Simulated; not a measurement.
# Al4Li4O8, a composed functional: a self-consistent calculation at fixed positions

Program: an electronic-structure code (development build), plane waves with its own PAW datasets. The cell is a known structure type with other elements put in, at an estimated volume, with no exact symmetry. It was generated, and needn't be a real material.

## Input

Lengths are in Å, energies in eV and positions fractional. Keys for the starting density, mixing and convergence are left out.

```yaml
crystal:
  lattice:
    - [5.24738826, 0.00363229, -0.00686727]
    - [0.00363229, 5.22252291, 0.00478793]
    - [-0.00836173, 0.00582961, 6.33866124]
  atoms:
    - { symbol: Al, position: [0.169234, 0.184584, 0.027368] }
    - { symbol: Al, position: [0.330333, 0.675892, 0.239012] }
    - { symbol: Al, position: [0.835088, 0.82706, 0.501044] }
    - { symbol: Al, position: [0.682093, 0.314731, 0.760743] }
    - { symbol: Li, position: [0.840264, 0.803487, 0.005848] }
    - { symbol: Li, position: [0.702164, 0.328789, 0.244302] }
    - { symbol: Li, position: [0.191365, 0.189369, 0.515673] }
    - { symbol: Li, position: [0.309014, 0.692848, 0.737814] }
    - { symbol: O, position: [0.21349, 0.831984, 0.025774] }
    - { symbol: O, position: [0.672938, 0.709944, 0.278925] }
    - { symbol: O, position: [0.794247, 0.166404, 0.526673] }
    - { symbol: O, position: [0.324186, 0.299657, 0.785549] }
    - { symbol: O, position: [0.714638, 0.654324, 0.719604] }
    - { symbol: O, position: [0.161899, 0.792485, 0.489198] }
    - { symbol: O, position: [0.281309, 0.365262, 0.228513] }
    - { symbol: O, position: [0.846395, 0.202161, 0.971234] }
kpoints:
  mp_grid: { grid: [4, 4, 3], shift: [0.0, 0.5, 0.5] }
magnetization:
  spin_polarized: false
scf:
  occupations: { method: fermi_dirac, width: 0.0132 }
hamiltonian:
  pseudopotentials: { kind: paw }
  xc:
    exchange: { pbe: { weight: 1.0, kappa: 0.79, mu: 0.1389 } }
    correlation: { pbe: 1.0 }
basis:
  ecutwfc: 420
```

## Result

- Free energy: -7420.5266 eV per cell, -463.7829 eV per atom (its zero depends on the PAW datasets)
- Energy extrapolated to zero smearing: -7420.5266 eV per cell
- Valence electrons: 72
- k-points at the start of the run: 24
- Spin: not polarised

Electrons near each atom are the smooth valence density's integral over a sphere (radii in Å: Al 1.40, Li 1.40, O 0.95). The spheres may overlap, only waves up to 11 Å⁻¹ are summed, and the values aren't ionic charges.

| Atom | Electrons |
|---|---|
| Al 1 | 4.34 |
| Al 2 | 4.60 |
| Al 3 | 4.49 |
| Al 4 | 4.22 |
| Li 5 | 3.37 |
| Li 6 | 3.27 |
| Li 7 | 3.31 |
| Li 8 | 3.54 |
| O 9 | 5.83 |
| O 10 | 5.81 |
| O 11 | 5.81 |
| O 12 | 5.76 |
| O 13 | 5.80 |
| O 14 | 5.81 |
| O 15 | 5.91 |
| O 16 | 5.88 |

Long-wave Fourier components of the smooth valence density, as the integral over the cell of the density times exp(-iG·r), in electrons:

| h k l | d, Å | Re | Im |
|---|---|---|---|
| 0 0 1 | 6.339 | -0.08 | 0.51 |
| 1 0 0 | 5.247 | 2.23 | -0.43 |
| 0 1 0 | 5.223 | -1.59 | 0.75 |
| 1 0 -1 | 4.047 | 1.67 | -2.95 |
| 1 0 1 | 4.037 | -1.17 | -2.39 |
| 0 1 1 | 4.034 | 2.47 | -1.70 |
| 0 1 -1 | 4.027 | -2.71 | -3.22 |
| 1 1 0 | 3.704 | 7.69 | 0.03 |
| 1 -1 0 | 3.699 | 7.02 | 1.10 |
| 1 -1 -1 | 3.199 | -2.06 | 0.56 |
| 1 1 -1 | 3.199 | -0.37 | -1.18 |
| 1 1 1 | 3.197 | 0.64 | -0.44 |
| 1 -1 1 | 3.191 | 2.13 | 0.37 |
| 0 0 2 | 3.169 | 0.42 | -1.21 |

This state isn't known to be the ground state.
